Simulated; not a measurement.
# SnMn3Pb, PBE: a self-consistent calculation at fixed positions

Program: an electronic-structure code (development build), plane waves with its own PAW datasets. The cell is a known structure type with other elements put in, at an estimated volume. It was generated, and needn't be a real material.

## Input

Lengths are in Å, energies in eV and positions fractional. Keys for the starting density, mixing and convergence are left out.

```yaml
crystal:
  lattice:
    - [4.450448, 0.0, 0.0]
    - [0.0, 4.450448, 0.0]
    - [0.0, 0.0, 4.450448]
  atoms:
    - { symbol: Sn, position: [0.0, 0.0, 0.0] }
    - { symbol: Mn, position: [0.0, 0.5, 0.5] }
    - { symbol: Mn, position: [0.5, 0.0, 0.5] }
    - { symbol: Mn, position: [0.5, 0.5, 0.0] }
    - { symbol: Pb, position: [0.5, 0.5, 0.5] }
kpoints:
  mp_grid: { grid: [4, 4, 4], shift: [0.5, 0.5, 0.5] }
magnetization:
  spin_polarized: false
scf:
  occupations: { method: fermi_dirac }
  lower_state_search: "off"
hamiltonian:
  pseudopotentials: { kind: paw }
  xc: pbe
basis:
  ecutwfc: 420
```

## Result

- Free energy: -29615.1961 eV per cell, -5923.0392 eV per atom (its zero depends on the PAW datasets)
- Energy extrapolated to zero smearing: -29614.9657 eV per cell
- Valence electrons: 73
- k-points at the start of the run: 4
- Spin: not polarised

Electrons near each atom are the smooth valence density's integral over a sphere (radii in Å: Sn 1.40, Mn 1.40, Pb 1.40). The spheres may overlap, only waves up to 11 Å⁻¹ are summed, and the values aren't ionic charges.

| Atom | Electrons |
|---|---|
| Sn 1 | 12.06 |
| Mn 2 | 14.90 |
| Mn 3 | 14.90 |
| Mn 4 | 14.90 |
| Pb 5 | 13.45 |

Long-wave Fourier components of the smooth valence density, as its integral over the cell times exp(-iG·r), in electrons:

| h k l | d, Å | Re | Im |
|---|---|---|---|
| 0 0 1 | 4.450 | -12.2 | 0.00 |
| 0 1 0 | 4.450 | -12.2 | 0.00 |
| 1 0 0 | 4.450 | -12.2 | 0.00 |
| 0 1 1 | 3.147 | 5.57 | 0.00 |
| 0 1 -1 | 3.147 | 5.57 | 0.00 |
| 1 0 1 | 3.147 | 5.57 | 0.00 |
| 1 0 -1 | 3.147 | 5.57 | 0.00 |
| 1 1 0 | 3.147 | 5.57 | 0.00 |
| 1 -1 0 | 3.147 | 5.57 | 0.00 |
| 1 1 1 | 2.570 | 28.9 | 0.00 |
| 1 1 -1 | 2.570 | 28.9 | 0.00 |
| 1 -1 1 | 2.570 | 28.9 | 0.00 |
| 1 -1 -1 | 2.570 | 28.9 | 0.00 |
| 0 0 2 | 2.225 | 36.0 | 0.00 |

This state isn't known to be the ground state.
